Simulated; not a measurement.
# O6GeLi6, a composed functional: a self-consistent calculation at fixed positions

Program: an electronic-structure code (development build), plane waves with its own PAW datasets. The cell is a known structure type with other elements put in, at an estimated volume. It was generated, and needn't be a real material.

## Input

Lengths are in Å, energies in eV and positions fractional. Keys for the starting density, mixing and convergence are left out.

```yaml
crystal:
  lattice:
    - [4.047258, 2.336683, 2.379106]
    - [-4.047258, 2.336683, 2.379106]
    - [0.0, -4.673375, 2.379106]
  atoms:
    - { symbol: O, position: [0.285, 0.871, 0.285] }
    - { symbol: O, position: [0.285, 0.285, 0.871] }
    - { symbol: O, position: [0.871, 0.285, 0.285] }
    - { symbol: O, position: [0.715, 0.129, 0.715] }
    - { symbol: O, position: [0.129, 0.715, 0.715] }
    - { symbol: O, position: [0.715, 0.715, 0.129] }
    - { symbol: Ge, position: [0.0, 0.0, 0.0] }
    - { symbol: Li, position: [0.34, 0.66, 0.0] }
    - { symbol: Li, position: [0.0, 0.34, 0.66] }
    - { symbol: Li, position: [0.66, 0.0, 0.34] }
    - { symbol: Li, position: [0.66, 0.34, 0.0] }
    - { symbol: Li, position: [0.0, 0.66, 0.34] }
    - { symbol: Li, position: [0.34, 0.0, 0.66] }
kpoints:
  mp_grid: { grid: [4, 4, 4], shift: [0.5, 0.5, 0.5] }
magnetization:
  spin_polarized: false
scf:
  occupations: { method: fermi_dirac, width: 0.0494 }
  lower_state_search: "off"
hamiltonian:
  pseudopotentials: { kind: paw }
  xc:
    exchange: { pbe: { weight: 1.0, kappa: 1.144, mu: 0.192 } }
    correlation: pbe
basis:
  ecutwfc: 420
```

## Result

- Free energy: -8910.6612 eV per cell, -685.4355 eV per atom (its zero depends on the PAW datasets)
- Energy extrapolated to zero smearing: -8910.6131 eV per cell
- Valence electrons: 68
- k-points at the start of the run: 10
- Spin: not polarised

Electrons near each atom are the smooth valence density's integral over a sphere (radii in Å: O 0.95, Ge 1.40, Li 1.40). The spheres may overlap, only waves up to 11 Å⁻¹ are summed, and the values aren't ionic charges.

| Atom | Electrons |
|---|---|
| O 1 | 5.59 |
| O 2 | 5.59 |
| O 3 | 5.59 |
| O 4 | 5.59 |
| O 5 | 5.59 |
| O 6 | 5.59 |
| Ge 7 | 12.66 |
| Li 8 | 4.67 |
| Li 9 | 4.67 |
| Li 10 | 4.67 |
| Li 11 | 4.67 |
| Li 12 | 4.67 |
| Li 13 | 4.67 |

Long-wave Fourier components of the smooth valence density, as its integral over the cell times exp(-iG·r), in electrons:

| h k l | d, Å | Re | Im |
|---|---|---|---|
| 1 0 0 | 5.001 | 14.1 | 0.00 |
| 0 0 1 | 5.001 | 14.1 | 0.00 |
| 0 1 0 | 5.001 | 14.1 | 0.00 |
| 1 -1 0 | 4.047 | -3.16 | 0.00 |
| 1 0 -1 | 4.047 | -3.16 | 0.00 |
| 0 1 -1 | 4.047 | -3.16 | 0.00 |
| 1 0 1 | 3.180 | 11.4 | 0.00 |
| 0 1 1 | 3.180 | 11.4 | 0.00 |
| 1 1 0 | 3.180 | 11.4 | 0.00 |
| 1 -1 1 | 3.146 | 20.2 | 0.00 |
| 1 -1 -1 | 3.146 | 20.2 | 0.00 |
| 1 1 -1 | 3.146 | 20.2 | 0.00 |
| 2 0 0 | 2.501 | -5.58 | 0.00 |
| 0 0 2 | 2.501 | -5.58 | 0.00 |

This state isn't known to be the ground state.
